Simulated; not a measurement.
# B3Ca, a composed functional: a self-consistent calculation at fixed positions

Program: an electronic-structure code (development build), plane waves with its own PAW datasets. The system is an isolated atom, molecule or cluster in a periodic box.

## Input

Lengths are in Å, energies in eV and positions fractional. Keys for the starting density, mixing and convergence are left out.

```yaml
crystal:
  lattice:
    - [12.792521, 0.0, 0.0]
    - [0.0, 12.836009, 0.0]
    - [0.0, 0.0, 13.755671]
  atoms:
    - { symbol: B, position: [0.632773423, 0.383760239, 0.45471598], spin: 0.25 }
    - { symbol: B, position: [0.405926706, 0.514856541, 0.642335902], spin: 0.25 }
    - { symbol: Ca, position: [0.433228872, 0.443254305, 0.44713499], spin: 0.25 }
    - { symbol: B, position: [0.367226577, 0.616239761, 0.357664098], spin: 0.25 }
kpoints:
  mp_grid: { grid: [1, 1, 1], shift: [0.0, 0.0, 0.0] }
magnetization:
  spin_polarized: true
scf:
  occupations: { method: gaussian, width: 0.0504 }
hamiltonian:
  pseudopotentials: { kind: paw }
  xc:
    exchange: { pbe: { weight: 1.0, kappa: 0.843, mu: 0.1218 } }
    correlation: { pbe: { weight: 1.0, beta: 0.0541 } }
basis:
  ecutwfc: 420
```

## Result

- Free energy: -2231.1013 eV per cell, -557.7753 eV per atom (its zero depends on the PAW datasets)
- Energy extrapolated to zero smearing: -2231.1009 eV per cell
- Valence electrons: 19
- k-points at the start of the run: 1
- Spin: collinear
- Total spin moment of the cell: about 5.0 μB

Electrons near each atom are the smooth valence density's integral over a sphere (radii in Å: B 1.15, Ca 1.40). The spheres may overlap, only waves up to 11 Å⁻¹ are summed, and the values aren't ionic charges. The spin moments are the program's own, from other spheres that don't overlap.

| Atom | Electrons | Spin moment, μB |
|---|---|---|
| B 1 | 2.01 | 0.86 |
| B 2 | 1.96 | 0.86 |
| Ca 3 | 8.41 | 0.27 |
| B 4 | 2.01 | 0.86 |

Long-wave Fourier components of the smooth valence density, as its integral over the cell times exp(-iG·r), in electrons:

| h k l | d, Å | Re | Im |
|---|---|---|---|
| 0 0 1 | 13.756 | -15.4 | -3.78 |
| 0 1 0 | 12.836 | -16.0 | -2.79 |
| 1 0 0 | 12.793 | -14.9 | -5.32 |
| 0 1 1 | 9.385 | 12.8 | 6.00 |
| 0 1 -1 | 9.385 | 13.3 | 0.61 |
| 1 0 1 | 9.368 | 11.2 | 6.39 |
| 1 0 -1 | 9.368 | 13.2 | 0.83 |
| 1 1 0 | 9.061 | 14.6 | 7.42 |
| 1 -1 0 | 9.061 | 10.9 | 2.39 |
| 1 1 1 | 7.567 | -10.6 | -9.30 |
| 1 1 -1 | 7.567 | -12.8 | -3.24 |
| 1 -1 1 | 7.567 | -9.14 | -1.76 |
| 1 -1 -1 | 7.567 | -9.58 | 0.38 |
| 0 0 2 | 6.878 | 7.75 | 6.50 |

This state isn't known to be the ground state.
